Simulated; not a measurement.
# Se2K2Zn2, PBE: a self-consistent calculation at fixed positions

Program: an electronic-structure code (development build), plane waves with its own PAW datasets. The cell is a known structure type with other elements put in, at an estimated volume. It was generated, and needn't be a real material.

## Input

Lengths are in Å, energies in eV and positions fractional. Keys for the starting density, mixing and convergence are left out.

```yaml
crystal:
  lattice:
    - [4.203487, 0.0, 0.0]
    - [-2.101744, 3.64033, 0.0]
    - [0.0, 0.0, 9.593604]
  atoms:
    - { symbol: Se, position: [0.3333, 0.6667, 0.25] }
    - { symbol: Se, position: [0.6666, 0.3333, 0.75] }
    - { symbol: K, position: [0.0, 0.0, 0.0] }
    - { symbol: K, position: [0.0, 0.0, 0.5] }
    - { symbol: Zn, position: [0.3333, 0.6667, 0.75] }
    - { symbol: Zn, position: [0.6666, 0.3333, 0.25] }
kpoints:
  mp_grid: { grid: [5, 5, 2], shift: [0.0, 0.0, 0.5] }
magnetization:
  spin_polarized: false
scf:
  occupations: { method: methfessel_paxton, width: 0.201 }
  lower_state_search: "off"
hamiltonian:
  pseudopotentials: { kind: paw }
  xc: pbe
basis:
  ecutwfc: 420
```

## Result

- Free energy: -20654.0213 eV per cell, -3442.3369 eV per atom (its zero depends on the PAW datasets)
- Energy extrapolated to zero smearing: -20654.0155 eV per cell
- Valence electrons: 74
- k-points at the start of the run: 9
- Spin: not polarised

Electrons near each atom are the smooth valence density's integral over a sphere (radii in Å: Se 1.40, K 1.40, Zn 1.40). The spheres may overlap, only waves up to 11 Å⁻¹ are summed, and the values aren't ionic charges.

| Atom | Electrons |
|---|---|
| Se 1 | 15.14 |
| Se 2 | 15.14 |
| K 3 | 7.81 |
| K 4 | 7.81 |
| Zn 5 | 11.40 |
| Zn 6 | 11.40 |

Long-wave Fourier components of the smooth valence density, as its integral over the cell times exp(-iG·r), in electrons:

| h k l | d, Å | Re | Im |
|---|---|---|---|
| 0 0 2 | 4.797 | -34.0 | 0.00 |
| 0 1 0 | 3.640 | -9.66 | 0.00 |
| 1 0 0 | 3.640 | -9.68 | -0.01 |
| 1 -1 0 | 3.640 | -9.68 | -0.01 |
| 0 1 1 | 3.404 | 4.84 | 0.00 |
| 0 1 -1 | 3.404 | -4.84 | 0.00 |
| 1 0 1 | 3.404 | -4.84 | 0.00 |
| 1 0 -1 | 3.404 | 4.84 | 0.00 |
| 1 -1 1 | 3.404 | 4.84 | 0.00 |
| 1 -1 -1 | 3.404 | -4.84 | 0.00 |
| 0 1 2 | 2.900 | 28.7 | 0.00 |
| 0 1 -2 | 2.900 | 28.7 | 0.00 |
| 1 0 2 | 2.900 | 28.7 | 0.01 |
| 1 0 -2 | 2.900 | 28.7 | 0.01 |

This state isn't known to be the ground state.
